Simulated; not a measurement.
# Ba4Tl4Zn2, PBE: a self-consistent calculation at fixed positions

Program: an electronic-structure code (development build), plane waves with its own PAW datasets. The cell is a known structure type with other elements put in, at an estimated volume. It was generated, and needn't be a real material.

## Input

Lengths are in Å, energies in eV and positions fractional. Keys for the starting density, mixing and convergence are left out.

```yaml
crystal:
  lattice:
    - [0.0, 0.0, 6.909738]
    - [6.98138, -3.547954, 3.454869]
    - [6.98138, 3.547954, -3.454869]
  atoms:
    - { symbol: Ba, position: [0.29327, 0.07086, 0.6574] }
    - { symbol: Ba, position: [0.70673, 0.92914, 0.3426] }
    - { symbol: Ba, position: [0.20673, 0.6574, 0.07086] }
    - { symbol: Ba, position: [0.79327, 0.3426, 0.92914] }
    - { symbol: Tl, position: [0.28871, 0.82502, 0.40244] }
    - { symbol: Tl, position: [0.71129, 0.17498, 0.59756] }
    - { symbol: Tl, position: [0.21129, 0.40244, 0.82502] }
    - { symbol: Tl, position: [0.78871, 0.59756, 0.17498] }
    - { symbol: Zn, position: [0.25, 0.5, 0.5] }
    - { symbol: Zn, position: [0.75, 0.5, 0.5] }
kpoints:
  mp_grid: { grid: [4, 3, 3], shift: [0.5, 0.5, 0.5] }
magnetization:
  spin_polarized: false
scf:
  occupations: { method: gaussian, width: 0.0233 }
  lower_state_search: "off"
hamiltonian:
  pseudopotentials: { kind: paw }
  xc: pbe
basis:
  ecutwfc: 420
```

## Result

- Free energy: -76214.9135 eV per cell, -7621.4914 eV per atom (its zero depends on the PAW datasets)
- Energy extrapolated to zero smearing: -76214.9128 eV per cell
- Valence electrons: 116
- k-points at the start of the run: 12
- Spin: not polarised

Electrons near each atom are the smooth valence density's integral over a sphere (radii in Å: Ba 1.40, Tl 1.40, Zn 1.40). The spheres may overlap, only waves up to 11 Å⁻¹ are summed, and the values aren't ionic charges.

| Atom | Electrons |
|---|---|
| Ba 1 | 7.38 |
| Ba 2 | 7.38 |
| Ba 3 | 7.38 |
| Ba 4 | 7.38 |
| Tl 5 | 11.38 |
| Tl 6 | 11.38 |
| Tl 7 | 11.38 |
| Tl 8 | 11.38 |
| Zn 9 | 11.26 |
| Zn 10 | 11.26 |

Long-wave Fourier components of the smooth valence density, as its integral over the cell times exp(-iG·r), in electrons:

| h k l | d, Å | Re | Im |
|---|---|---|---|
| 0 1 1 | 6.981 | 24.5 | 0.00 |
| 0 0 1 | 6.326 | -24.7 | 0.00 |
| 0 1 0 | 6.326 | -24.7 | 0.00 |
| 1 0 -2 | 4.038 | -14.6 | 0.00 |
| 1 1 1 | 4.038 | -14.5 | 0.00 |
| 1 2 0 | 4.038 | 14.6 | 0.00 |
| 1 -1 -1 | 4.038 | 14.5 | 0.00 |
| 0 1 2 | 3.892 | -19.0 | 0.00 |
| 0 2 1 | 3.892 | -19.0 | 0.00 |
| 0 1 -1 | 3.548 | -25.7 | 0.00 |
| 0 2 2 | 3.491 | -29.3 | 0.00 |
| 2 1 -1 | 3.455 | 30.5 | 0.00 |
| 0 0 2 | 3.163 | 15.4 | 0.00 |
| 0 2 0 | 3.163 | 15.4 | 0.00 |

This state isn't known to be the ground state.
